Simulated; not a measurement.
# I8Rh2Zr2, r2SCAN: a self-consistent calculation at fixed positions

Program: an electronic-structure code (development build), plane waves with its own PAW datasets. The cell is a known structure type with other elements put in, at an estimated volume. It was generated, and needn't be a real material.

## Input

Lengths are in Å, energies in eV and positions fractional. Keys for the starting density, mixing and convergence are left out.

```yaml
crystal:
  lattice:
    - [11.424703, 0.0, 6.063007]
    - [0.0, 4.345635, 0.0]
    - [-3.715413, 0.0, 6.063007]
  atoms:
    - { symbol: I, position: [0.11787, 0.985, 0.3111] }
    - { symbol: I, position: [0.38213, 0.485, 0.1889] }
    - { symbol: I, position: [0.88213, 0.015, 0.6889] }
    - { symbol: I, position: [0.61787, 0.515, 0.8111] }
    - { symbol: Rh, position: [0.0, 0.0, 0.0] }
    - { symbol: Rh, position: [0.5, 0.5, 0.5] }
    - { symbol: I, position: [0.13962, 0.33611, 0.83702] }
    - { symbol: I, position: [0.36038, 0.83611, 0.66298] }
    - { symbol: I, position: [0.86038, 0.66389, 0.16298] }
    - { symbol: I, position: [0.63962, 0.16389, 0.33702] }
    - { symbol: Zr, position: [0.0, 0.5, 0.5] }
    - { symbol: Zr, position: [0.5, 0.0, 0.0] }
kpoints:
  mp_grid: { grid: [2, 4, 3], shift: [0.5, 0.5, 0.0] }
magnetization:
  spin_polarized: false
scf:
  occupations: { method: fermi_dirac }
  lower_state_search: "off"
hamiltonian:
  pseudopotentials: { kind: paw }
  xc: r2scan
total_charge: 1
basis:
  ecutwfc: 500
```

## Result

- Free energy: -81458.9870 eV per cell, -6788.2489 eV per atom (its zero depends on the PAW datasets)
- Energy extrapolated to zero smearing: -81458.8517 eV per cell
- Valence electrons: 193
- k-points at the start of the run: 6
- Spin: not polarised

Electrons near each atom are the smooth valence density's integral over a sphere (radii in Å: I 1.40, Rh 1.40, Zr 1.40). The spheres may overlap, only waves up to 11 Å⁻¹ are summed, and the values aren't ionic charges.

| Atom | Electrons |
|---|---|
| I 1 | 15.12 |
| I 2 | 15.12 |
| I 3 | 15.12 |
| I 4 | 15.12 |
| Rh 5 | 16.20 |
| Rh 6 | 16.20 |
| I 7 | 15.09 |
| I 8 | 15.09 |
| I 9 | 15.09 |
| I 10 | 15.09 |
| Zr 11 | 9.68 |
| Zr 12 | 9.68 |

Long-wave Fourier components of the smooth valence density, as its integral over the cell times exp(-iG·r), in electrons:

| h k l | d, Å | Re | Im |
|---|---|---|---|
| 2 0 0 | 6.455 | 44.6 | 0.00 |
| 1 0 -1 | 6.388 | 12.3 | 0.00 |
| 1 0 1 | 6.063 | 16.4 | 0.00 |
| 1 1 0 | 4.119 | 31.1 | 0.00 |
| 1 -1 0 | 4.119 | 31.1 | 0.00 |
| 3 0 -1 | 3.785 | 15.1 | 0.00 |
| 0 1 1 | 3.706 | 8.69 | 0.00 |
| 0 1 -1 | 3.706 | 8.69 | 0.00 |
| 2 1 0 | 3.605 | -34.7 | 0.00 |
| 2 -1 0 | 3.605 | 34.7 | 0.00 |
| 1 1 -1 | 3.593 | -41.5 | 0.00 |
| 1 -1 -1 | 3.593 | 41.5 | 0.00 |
| 3 0 1 | 3.583 | -14.6 | 0.00 |
| 0 0 2 | 3.549 | -16.2 | 0.00 |

This state isn't known to be the ground state.
